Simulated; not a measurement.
# S4Pt2Br2, PBE: a self-consistent calculation at fixed positions

Program: an electronic-structure code (development build), plane waves with its own PAW datasets. The cell is a known structure type with other elements put in, then strained and with its atoms displaced. It was generated, and needn't be a real material.

## Input

Lengths are in Å, energies in eV and positions fractional. Keys for the starting density, mixing and convergence are left out.

```yaml
crystal:
  lattice:
    - [1.672882, 2.906917, 0.003821]
    - [-1.68491, 2.913861, 0.014457]
    - [-0.049666, 0.049276, 15.624092]
  atoms:
    - { symbol: S, position: [0.037961, 0.894687, 0.145918] }
    - { symbol: S, position: [0.976875, 0.051872, 0.650405] }
    - { symbol: S, position: [0.069706, 0.01862, 0.346728] }
    - { symbol: S, position: [0.01714, 0.915722, 0.845804] }
    - { symbol: Pt, position: [0.99012, 0.992015, 0.509777] }
    - { symbol: Pt, position: [0.992098, 0.979753, 0.992579] }
    - { symbol: Br, position: [0.315241, 0.367077, 0.254468] }
    - { symbol: Br, position: [0.791456, 0.589639, 0.73793] }
kpoints:
  mp_grid: { grid: [6, 6, 2], shift: [0.5, 0.5, 0.0] }
magnetization:
  spin_polarized: false
scf:
  occupations: { method: fermi_dirac }
hamiltonian:
  pseudopotentials: { kind: paw }
  xc: pbe
basis:
  ecutwfc: 420
```

## Result

- Free energy: -34211.0875 eV per cell, -4276.3859 eV per atom (its zero depends on the PAW datasets)
- Energy extrapolated to zero smearing: -34210.9908 eV per cell
- Valence electrons: 74
- k-points at the start of the run: 36
- Spin: not polarised

Electrons near each atom are the smooth valence density's integral over a sphere (radii in Å: S 1.32, Pt 1.40, Br 1.40). The spheres may overlap, only waves up to 11 Å⁻¹ are summed, and the values aren't ionic charges.

| Atom | Electrons |
|---|---|
| S 1 | 5.31 |
| S 2 | 5.75 |
| S 3 | 5.37 |
| S 4 | 5.38 |
| Pt 5 | 16.77 |
| Pt 6 | 16.72 |
| Br 7 | 6.37 |
| Br 8 | 6.51 |

Long-wave Fourier components of the smooth valence density, as its integral over the cell times exp(-iG·r), in electrons:

| h k l | d, Å | Re | Im |
|---|---|---|---|
| 0 0 1 | 15.624 | -0.57 | 2.00 |
| 0 0 2 | 7.812 | 14.3 | -1.29 |
| 0 0 3 | 5.208 | 1.67 | 4.54 |
| 0 0 4 | 3.906 | 21.9 | -0.86 |
| 0 0 5 | 3.125 | -1.57 | 5.89 |
| 0 1 0 | 2.914 | 25.7 | 2.97 |
| 1 1 0 | 2.910 | 26.6 | 3.80 |
| 1 0 0 | 2.903 | 29.6 | -0.23 |
| 0 1 1 | 2.869 | -2.98 | 3.71 |
| 1 1 1 | 2.864 | 3.14 | 3.50 |
| 0 1 -1 | 2.860 | 2.49 | 2.14 |
| 1 1 -1 | 2.858 | -3.00 | 2.18 |
| 1 0 -1 | 2.856 | 6.02 | -3.30 |
| 1 0 1 | 2.853 | -5.73 | 2.58 |

This state isn't known to be the ground state.
